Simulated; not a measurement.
# B4O8Si2, a composed functional: a self-consistent calculation at fixed positions

Program: an electronic-structure code (development build), plane waves with its own PAW datasets. The cell is a known structure type with other elements put in, then strained and with its atoms displaced. It was generated, and needn't be a real material.

## Input

Lengths are in Å, energies in eV and positions fractional. Keys for the starting density, mixing and convergence are left out.

```yaml
crystal:
  lattice:
    - [4.78165, 2.856037, -0.05246]
    - [4.683983, -2.696054, -0.154688]
    - [0.155124, -0.084912, -4.734928]
  atoms:
    - { symbol: B, position: [0.653031, 0.943753, 0.750748] }
    - { symbol: B, position: [0.054142, 0.350412, 0.744725] }
    - { symbol: B, position: [0.347325, 0.055289, 0.242485] }
    - { symbol: B, position: [0.946057, 0.658378, 0.256884] }
    - { symbol: O, position: [0.264925, 0.982286, 0.866405] }
    - { symbol: O, position: [0.010825, 0.72836, 0.624939] }
    - { symbol: O, position: [0.726985, 0.013398, 0.117658] }
    - { symbol: O, position: [0.984453, 0.260666, 0.381431] }
    - { symbol: Si, position: [0.3277, 0.659905, 0.750464] }
    - { symbol: Si, position: [0.677766, 0.322186, 0.257934] }
    - { symbol: O, position: [0.497587, 0.286515, 0.5526] }
    - { symbol: O, position: [0.701309, 0.517172, 0.938517] }
    - { symbol: O, position: [0.498582, 0.717094, 0.434709] }
    - { symbol: O, position: [0.290452, 0.496088, 0.05751] }
kpoints:
  mp_grid: { grid: [4, 4, 4], shift: [0.0, 0.5, 0.0] }
magnetization:
  spin_polarized: false
scf:
  occupations: { method: cold, width: 0.029 }
  lower_state_search: "off"
hamiltonian:
  pseudopotentials: { kind: paw }
  xc:
    exchange: { pbe: { weight: 1.0, kappa: 0.608, mu: 0.2496 } }
    correlation: pbe
basis:
  ecutwfc: 420
```

## Result

- Free energy: -6436.9152 eV per cell, -459.7797 eV per atom (its zero depends on the PAW datasets)
- Energy extrapolated to zero smearing: -6436.9152 eV per cell
- Valence electrons: 68
- k-points at the start of the run: 32
- Spin: not polarised

Electrons near each atom are the smooth valence density's integral over a sphere (radii in Å: B 1.15, O 0.95, Si 1.40). The spheres may overlap, only waves up to 11 Å⁻¹ are summed, and the values aren't ionic charges.

| Atom | Electrons |
|---|---|
| B 1 | 2.32 |
| B 2 | 2.29 |
| B 3 | 2.31 |
| B 4 | 2.32 |
| O 5 | 5.72 |
| O 6 | 5.72 |
| O 7 | 5.73 |
| O 8 | 5.73 |
| Si 9 | 5.81 |
| Si 10 | 5.76 |
| O 11 | 5.75 |
| O 12 | 5.68 |
| O 13 | 5.70 |
| O 14 | 5.74 |

Long-wave Fourier components of the smooth valence density, as its integral over the cell times exp(-iG·r), in electrons:

| h k l | d, Å | Re | Im |
|---|---|---|---|
| 1 0 0 | 4.861 | -4.93 | -0.08 |
| 0 0 1 | 4.728 | -0.28 | 0.23 |
| 1 1 0 | 4.725 | 1.94 | 0.12 |
| 0 1 0 | 4.710 | -4.16 | 0.52 |
| 0 1 1 | 3.441 | -4.60 | 0.59 |
| 1 1 1 | 3.439 | 0.07 | 0.13 |
| 1 0 -1 | 3.397 | -6.05 | -0.40 |
| 1 0 1 | 3.382 | 3.55 | 0.49 |
| 1 1 -1 | 3.253 | -0.24 | 0.50 |
| 0 1 -1 | 3.241 | 5.25 | 0.80 |
| 2 1 0 | 2.782 | -4.37 | -0.43 |
| 1 -1 0 | 2.773 | -0.45 | 0.29 |
| 1 2 0 | 2.697 | -3.51 | -0.75 |
| 1 -1 -1 | 2.433 | -11.3 | 0.29 |

This state isn't known to be the ground state.
